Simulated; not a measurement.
# DyV2O8K3, r2SCAN: a self-consistent calculation at fixed positions

Program: an electronic-structure code (development build), plane waves with its own PAW datasets. The cell matches entry 4331325 of the Crystallography Open Database, at 1.000 times its volume per atom.

## Input

Lengths are in Å, energies in eV and positions fractional. Keys for the starting density, mixing and convergence are left out.

```yaml
crystal:
  lattice:
    - [5.9016, 0.0, 0.0]
    - [-2.9508, 5.11094, 0.0]
    - [0.0, 0.0, 7.6047]
  atoms:
    - { symbol: Dy, position: [0.0, 0.0, 0.5] }
    - { symbol: V, position: [0.6667, 0.3333, 0.748] }
    - { symbol: V, position: [0.3333, 0.6667, 0.252] }
    - { symbol: O, position: [0.6667, 0.3333, 0.96] }
    - { symbol: O, position: [0.3333, 0.6667, 0.04] }
    - { symbol: O, position: [0.349, 0.1744, 0.676] }
    - { symbol: O, position: [0.8256, 0.1746, 0.676] }
    - { symbol: O, position: [0.8254, 0.651, 0.676] }
    - { symbol: O, position: [0.1744, 0.349, 0.324] }
    - { symbol: O, position: [0.1746, 0.8256, 0.324] }
    - { symbol: O, position: [0.651, 0.8254, 0.324] }
    - { symbol: K, position: [0.6667, 0.3333, 0.2931] }
    - { symbol: K, position: [0.3333, 0.6667, 0.7069] }
    - { symbol: K, position: [0.0, 0.0, 0.0] }
kpoints:
  mp_grid: { grid: [4, 4, 3], shift: [0.0, 0.0, 0.0] }
magnetization:
  spin_polarized: false
scf:
  occupations: { method: fermi_dirac }
  lower_state_search: standard
hamiltonian:
  pseudopotentials: { kind: paw }
  xc: r2scan
basis:
  ecutwfc: 500
```

## Result

- Free energy: -25641.0857 eV per cell, -1831.5061 eV per atom (its zero depends on the PAW datasets)
- Energy extrapolated to zero smearing: -25640.9552 eV per cell
- Valence electrons: 121
- k-points at the start of the run: 17
- Spin: not polarised

Electrons near each atom are the smooth valence density's integral over a sphere (radii in Å: Dy 1.40, V 1.40, O 0.95, K 1.40). The spheres may overlap, only waves up to 11 Å⁻¹ are summed, and the values aren't ionic charges.

| Atom | Electrons |
|---|---|
| Dy 1 | 17.97 |
| V 2 | 15.22 |
| V 3 | 15.22 |
| O 4 | 5.78 |
| O 5 | 5.78 |
| O 6 | 5.78 |
| O 7 | 5.78 |
| O 8 | 5.78 |
| O 9 | 5.78 |
| O 10 | 5.78 |
| O 11 | 5.78 |
| K 12 | 7.85 |
| K 13 | 7.85 |
| K 14 | 7.79 |

Long-wave Fourier components of the smooth valence density, as its integral over the cell times exp(-iG·r), in electrons:

| h k l | d, Å | Re | Im |
|---|---|---|---|
| 0 0 1 | 7.605 | -19.1 | 0.00 |
| 0 1 0 | 5.111 | 3.86 | 0.00 |
| 1 0 0 | 5.111 | 3.86 | 0.00 |
| 1 -1 0 | 5.111 | 3.83 | 0.00 |
| 0 1 1 | 4.242 | 4.17 | 0.00 |
| 0 1 -1 | 4.242 | -31.6 | 0.00 |
| 1 0 1 | 4.242 | -31.6 | 0.00 |
| 1 0 -1 | 4.242 | 4.17 | 0.00 |
| 1 -1 1 | 4.242 | 4.16 | 0.00 |
| 1 -1 -1 | 4.242 | -31.6 | 0.00 |
| 0 0 2 | 3.802 | -18.0 | 0.00 |
| 0 1 2 | 3.051 | 25.5 | 0.00 |
| 0 1 -2 | 3.051 | 23.6 | 0.00 |
| 1 0 2 | 3.051 | 23.6 | 0.00 |

This state isn't known to be the ground state.
